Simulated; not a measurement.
# In2Ge4Pr4, r2SCAN: a self-consistent calculation at fixed positions

Program: an electronic-structure code (development build), plane waves with its own PAW datasets. The cell is disordered. It was generated, and needn't be a real material.

## Input

Lengths are in Å, energies in eV and positions fractional. Keys for the starting density, mixing and convergence are left out.

```yaml
crystal:
  lattice:
    - [6.840315, -0.355277, 1.368363]
    - [-0.845942, 6.506089, -0.634009]
    - [0.233018, 1.481182, 6.166432]
  atoms:
    - { symbol: In, position: [0.394624, 0.805801, 0.129424] }
    - { symbol: In, position: [0.458732, 0.459852, 0.461765] }
    - { symbol: Ge, position: [0.509349, 0.164667, 0.762781] }
    - { symbol: Ge, position: [0.744114, 0.963119, 0.216547] }
    - { symbol: Ge, position: [0.314804, 0.98164, 0.519761] }
    - { symbol: Ge, position: [0.310263, 0.653839, 0.781656] }
    - { symbol: Pr, position: [0.714744, 0.548067, 0.958666] }
    - { symbol: Pr, position: [0.184588, 0.250059, 0.172686] }
    - { symbol: Pr, position: [0.94266, 0.629156, 0.394394] }
    - { symbol: Pr, position: [0.9483, 0.162293, 0.740699] }
kpoints:
  mp_grid: { grid: [3, 3, 3], shift: [0.0, 0.5, 0.0] }
magnetization:
  spin_polarized: false
scf:
  occupations: { method: gaussian, width: 0.1633 }
  lower_state_search: standard
hamiltonian:
  pseudopotentials: { kind: paw }
  xc: r2scan
basis:
  ecutwfc: 500
```

## Result

- Free energy: -56225.0737 eV per cell, -5622.5074 eV per atom (its zero depends on the PAW datasets)
- Energy extrapolated to zero smearing: -56224.7584 eV per cell
- Valence electrons: 134
- k-points at the start of the run: 14
- Spin: not polarised

Electrons near each atom are the smooth valence density's integral over a sphere (radii in Å: In 1.40, Ge 1.40, Pr 1.40). The spheres may overlap, only waves up to 11 Å⁻¹ are summed, and the values aren't ionic charges.

| Atom | Electrons |
|---|---|
| In 1 | 11.61 |
| In 2 | 11.61 |
| Ge 3 | 12.95 |
| Ge 4 | 12.84 |
| Ge 5 | 12.96 |
| Ge 6 | 12.89 |
| Pr 7 | 10.41 |
| Pr 8 | 10.44 |
| Pr 9 | 10.44 |
| Pr 10 | 10.43 |

Long-wave Fourier components of the smooth valence density, as its integral over the cell times exp(-iG·r), in electrons:

| h k l | d, Å | Re | Im |
|---|---|---|---|
| 1 0 0 | 6.639 | -21.2 | -12.2 |
| 0 1 0 | 6.358 | 5.54 | 3.00 |
| 0 0 1 | 6.095 | -3.56 | 0.79 |
| 1 -1 0 | 5.234 | -3.81 | 3.29 |
| 1 0 1 | 5.171 | 6.66 | 3.08 |
| 0 1 1 | 4.863 | 10.9 | -1.21 |
| 1 1 0 | 4.140 | 1.85 | -4.40 |
| 1 -1 1 | 4.063 | 7.21 | 3.01 |
| 0 1 -1 | 4.048 | -13.2 | 7.78 |
| 1 0 -1 | 4.022 | -8.04 | 18.7 |
| 1 1 1 | 3.963 | 0.07 | 12.7 |
| 1 -1 -1 | 3.885 | -9.23 | 29.5 |
| 2 0 0 | 3.319 | -5.71 | 25.1 |
| 2 0 1 | 3.275 | -17.8 | 0.53 |

This state isn't known to be the ground state.
